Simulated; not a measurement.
# Cs2AsYO4, PBE: a self-consistent calculation at fixed positions

Program: an electronic-structure code (development build), plane waves with its own PAW datasets. The cell is a crystal's, with a point defect. It was generated, and needn't be a real material.

## Input

Lengths are in Å, energies in eV and positions fractional. Keys for the starting density, mixing and convergence are left out.

```yaml
crystal:
  lattice:
    - [3.871203, 4.656248, 0.024757]
    - [4.038141, -4.794657, 0.021323]
    - [2.84963, -0.052001, -4.613068]
  atoms:
    - { symbol: Cs, position: [0.6373, 0.36322, 0.743489] }
    - { symbol: Cs, position: [0.367653, 0.681084, 0.231641] }
    - { symbol: As, position: [0.049754, 0.882731, 0.766656] }
    - { symbol: "Y", position: [0.906735, 0.10735, 0.226858] }
    - { symbol: O, position: [0.777977, 0.832489, 0.713247] }
    - { symbol: O, position: [0.107674, 0.193515, 0.782516] }
    - { symbol: O, position: [0.229131, 0.109854, 0.310458] }
    - { symbol: O, position: [0.864145, 0.766019, 0.177097] }
kpoints:
  mp_grid: { grid: [4, 3, 4], shift: [0.5, 0.0, 0.0] }
magnetization:
  spin_polarized: false
scf:
  occupations: { method: fermi_dirac, width: 0.0571 }
  lower_state_search: "off"
hamiltonian:
  pseudopotentials: { kind: paw }
  xc: pbe
basis:
  ecutwfc: 420
```

## Result

- Free energy: -22320.0317 eV per cell, -2790.0040 eV per atom (its zero depends on the PAW datasets)
- Energy extrapolated to zero smearing: -22320.0317 eV per cell
- Valence electrons: 68
- k-points at the start of the run: 24
- Spin: not polarised

Electrons near each atom are the smooth valence density's integral over a sphere (radii in Å: Cs 1.40, As 1.40, Y 1.40, O 0.95). The spheres may overlap, only waves up to 11 Å⁻¹ are summed, and the values aren't ionic charges.

| Atom | Electrons |
|---|---|
| Cs 1 | 6.72 |
| Cs 2 | 6.73 |
| As 3 | 14.83 |
| Y 4 | 9.13 |
| O 5 | 5.75 |
| O 6 | 5.66 |
| O 7 | 5.61 |
| O 8 | 5.67 |

Long-wave Fourier components of the smooth valence density, as its integral over the cell times exp(-iG·r), in electrons:

| h k l | d, Å | Re | Im |
|---|---|---|---|
| 0 1 0 | 5.571 | 19.1 | 6.20 |
| 1 0 0 | 5.418 | 20.8 | 1.16 |
| 1 -1 0 | 4.723 | 24.1 | -6.08 |
| 0 1 1 | 4.686 | -1.41 | 4.35 |
| 0 0 1 | 4.630 | 3.00 | 5.34 |
| 1 0 1 | 4.590 | 0.20 | 8.12 |
| 1 1 1 | 3.840 | -3.22 | 6.01 |
| 1 1 0 | 3.376 | 11.6 | 0.63 |
| 1 -1 -1 | 3.308 | -10.9 | -5.08 |
| 1 -1 1 | 3.304 | 12.6 | 6.10 |
| 0 2 1 | 3.031 | -27.2 | -0.99 |
| 0 1 -1 | 2.985 | 3.31 | -0.62 |
| 1 0 -1 | 2.962 | 4.18 | -4.70 |
| 2 0 1 | 2.931 | 25.5 | 8.59 |

This state isn't known to be the ground state.
